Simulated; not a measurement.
# Cr4Si2O8, PBE +U: a self-consistent calculation at fixed positions

Program: an electronic-structure code (development build), plane waves with its own PAW datasets. The cell matches entry 9006640 of the Crystallography Open Database, at 1.005 times its volume per atom.

## Input

Lengths are in Å, energies in eV and positions fractional. Keys for the starting density, mixing and convergence are left out.

```yaml
crystal:
  lattice:
    - [0.0, 5.5920376, 4.80049465]
    - [2.85509403, 0.0, 4.80049465]
    - [2.85509403, 5.5920376, 0.0]
  atoms:
    - { symbol: Cr, position: [0.48166, 0.48166, 0.76834], spin: 3.0 }
    - { symbol: Cr, position: [0.76834, 0.76834, 0.48166], spin: 3.0 }
    - { symbol: Cr, position: [0.51834, 0.51834, 0.23166], spin: 3.0 }
    - { symbol: Cr, position: [0.23166, 0.23166, 0.51834], spin: 3.0 }
    - { symbol: Si, position: [0.125, 0.125, 0.125], spin: 0.0 }
    - { symbol: Si, position: [0.875, 0.875, 0.875], spin: 0.0 }
    - { symbol: O, position: [0.32268, 0.13702, 0.7757], spin: 0.0 }
    - { symbol: O, position: [0.13702, 0.32268, 0.2646], spin: 0.0 }
    - { symbol: O, position: [0.2646, 0.7757, 0.13702], spin: 0.0 }
    - { symbol: O, position: [0.7757, 0.2646, 0.32268], spin: 0.0 }
    - { symbol: O, position: [0.67732, 0.86298, 0.2243], spin: 0.0 }
    - { symbol: O, position: [0.86298, 0.67732, 0.7354], spin: 0.0 }
    - { symbol: O, position: [0.7354, 0.2243, 0.86298], spin: 0.0 }
    - { symbol: O, position: [0.2243, 0.7354, 0.67732], spin: 0.0 }
kpoints:
  mp_grid: { grid: [4, 4, 4], shift: [0.5, 0.0, 0.5] }
magnetization:
  spin_polarized: true
scf:
  occupations: { method: fermi_dirac, width: 0.0179 }
hamiltonian:
  pseudopotentials: { kind: paw }
  xc: pbe
  hubbard:
    projectors: atomic
    sites:
      - { species: Cr, l: d, u_eff: 1.18 }
      - { species: O, l: p, u_eff: 3.67 }
basis:
  ecutwfc: 420
```

## Result

- Free energy: -19321.9594 eV per cell, -1380.1400 eV per atom (its zero depends on the PAW datasets)
- Energy extrapolated to zero smearing: -19321.9594 eV per cell
- Valence electrons: 112
- k-points at the start of the run: 32 (the crystal's symmetry wasn't imposed)
- Spin: collinear
- Total spin moment of the cell: about 0.0 μB

Electrons near each atom are the smooth valence density's integral over a sphere (radii in Å: Cr 1.40, Si 1.40, O 0.95). The spheres may overlap, only waves up to 11 Å⁻¹ are summed, and the values aren't ionic charges. The spin moments are the program's own, from other spheres that don't overlap.

| Atom | Electrons | Spin moment, μB |
|---|---|---|
| Cr 1 | 13.35 | -2.94 |
| Cr 2 | 13.35 | 2.94 |
| Cr 3 | 13.35 | 2.94 |
| Cr 4 | 13.35 | -2.94 |
| Si 5 | 7.22 | 0.00 |
| Si 6 | 7.22 | 0.00 |
| O 7 | 5.90 | -0.01 |
| O 8 | 5.90 | -0.01 |
| O 9 | 5.90 | 0.01 |
| O 10 | 5.90 | 0.01 |
| O 11 | 5.90 | 0.01 |
| O 12 | 5.90 | 0.01 |
| O 13 | 5.90 | -0.01 |
| O 14 | 5.90 | -0.01 |

Long-wave Fourier components of the smooth valence density, as its integral over the cell times exp(-iG·r), in electrons:

| h k l | d, Å | Re | Im |
|---|---|---|---|
| 0 1 0 | 4.494 | -14.1 | 0.00 |
| 1 1 1 | 4.494 | 14.1 | 0.00 |
| 0 0 1 | 4.494 | -14.1 | 0.00 |
| 1 0 0 | 4.494 | -14.1 | 0.00 |
| 0 1 -1 | 3.643 | -0.59 | 0.00 |
| 2 1 1 | 3.643 | 0.59 | 0.00 |
| 1 0 2 | 2.969 | 0.16 | 0.00 |
| 1 -1 1 | 2.969 | -0.16 | 0.00 |
| 2 0 1 | 2.969 | 0.16 | 0.00 |
| 2 1 2 | 2.969 | 0.16 | 0.00 |
| 2 0 2 | 2.796 | -26.0 | 0.00 |
| 1 2 0 | 2.709 | -27.7 | 0.00 |
| 2 2 1 | 2.709 | -27.7 | 0.00 |
| 1 1 -1 | 2.709 | 27.7 | 0.00 |

This state isn't known to be the ground state.
